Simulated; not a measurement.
# O3Bi2K2, a composed functional: a self-consistent calculation at fixed positions

Program: an electronic-structure code (development build), plane waves with its own PAW datasets. The cell is a crystal's, with a point defect. It was generated, and needn't be a real material.

## Input

Lengths are in Å, energies in eV and positions fractional. Keys for the starting density, mixing and convergence are left out.

```yaml
crystal:
  lattice:
    - [3.917555, 3.946859, -0.01035]
    - [3.906037, -3.935446, -0.015389]
    - [3.431918, 0.001858, -4.922156]
  atoms:
    - { symbol: O, position: [0.088817, 0.461286, 0.777143] }
    - { symbol: O, position: [0.466698, 0.089694, 0.281618] }
    - { symbol: O, position: [0.908893, 0.547269, 0.218199] }
    - { symbol: Bi, position: [0.134176, 0.849153, 0.761313] }
    - { symbol: Bi, position: [0.857467, 0.139034, 0.255016] }
    - { symbol: K, position: [0.617692, 0.381921, 0.758126] }
    - { symbol: K, position: [0.386982, 0.617004, 0.246642] }
kpoints:
  mp_grid: { grid: [4, 4, 4], shift: [0.5, 0.0, 0.0] }
magnetization:
  spin_polarized: false
scf:
  occupations: { method: fermi_dirac }
  lower_state_search: "off"
hamiltonian:
  pseudopotentials: { kind: paw }
  xc: { exchange: r2scan, correlation: pbe }
basis:
  ecutwfc: 500
```

## Result

- Free energy: -29609.6749 eV per cell, -4229.9536 eV per atom (its zero depends on the PAW datasets)
- Energy extrapolated to zero smearing: -29609.6658 eV per cell
- Valence electrons: 66
- k-points at the start of the run: 32
- Spin: not polarised

Electrons near each atom are the smooth valence density's integral over a sphere (radii in Å: O 0.95, Bi 1.40, K 1.40). The spheres may overlap, only waves up to 11 Å⁻¹ are summed, and the values aren't ionic charges.

| Atom | Electrons |
|---|---|
| O 1 | 5.64 |
| O 2 | 5.64 |
| O 3 | 5.64 |
| Bi 4 | 12.78 |
| Bi 5 | 12.72 |
| K 6 | 7.88 |
| K 7 | 7.88 |

Long-wave Fourier components of the smooth valence density, as its integral over the cell times exp(-iG·r), in electrons:

| h k l | d, Å | Re | Im |
|---|---|---|---|
| 1 0 0 | 4.978 | 8.26 | -0.62 |
| 0 1 0 | 4.962 | -2.28 | -2.10 |
| 0 0 1 | 4.911 | 1.84 | -5.27 |
| 1 0 1 | 4.696 | 15.1 | 5.51 |
| 0 1 1 | 4.690 | -11.2 | -3.67 |
| 1 -1 0 | 3.941 | -13.4 | -3.87 |
| 1 1 1 | 3.894 | -2.17 | 4.45 |
| 1 1 0 | 3.201 | 13.8 | 2.73 |
| 1 -1 -1 | 3.076 | -16.6 | -3.12 |
| 1 -1 1 | 3.072 | 15.4 | 2.09 |
| 1 1 2 | 2.921 | -14.7 | -1.92 |
| 1 0 -1 | 2.907 | -6.84 | -5.09 |
| 0 1 -1 | 2.903 | 2.94 | 5.11 |
| 2 0 1 | 2.774 | 32.5 | -4.54 |

This state isn't known to be the ground state.
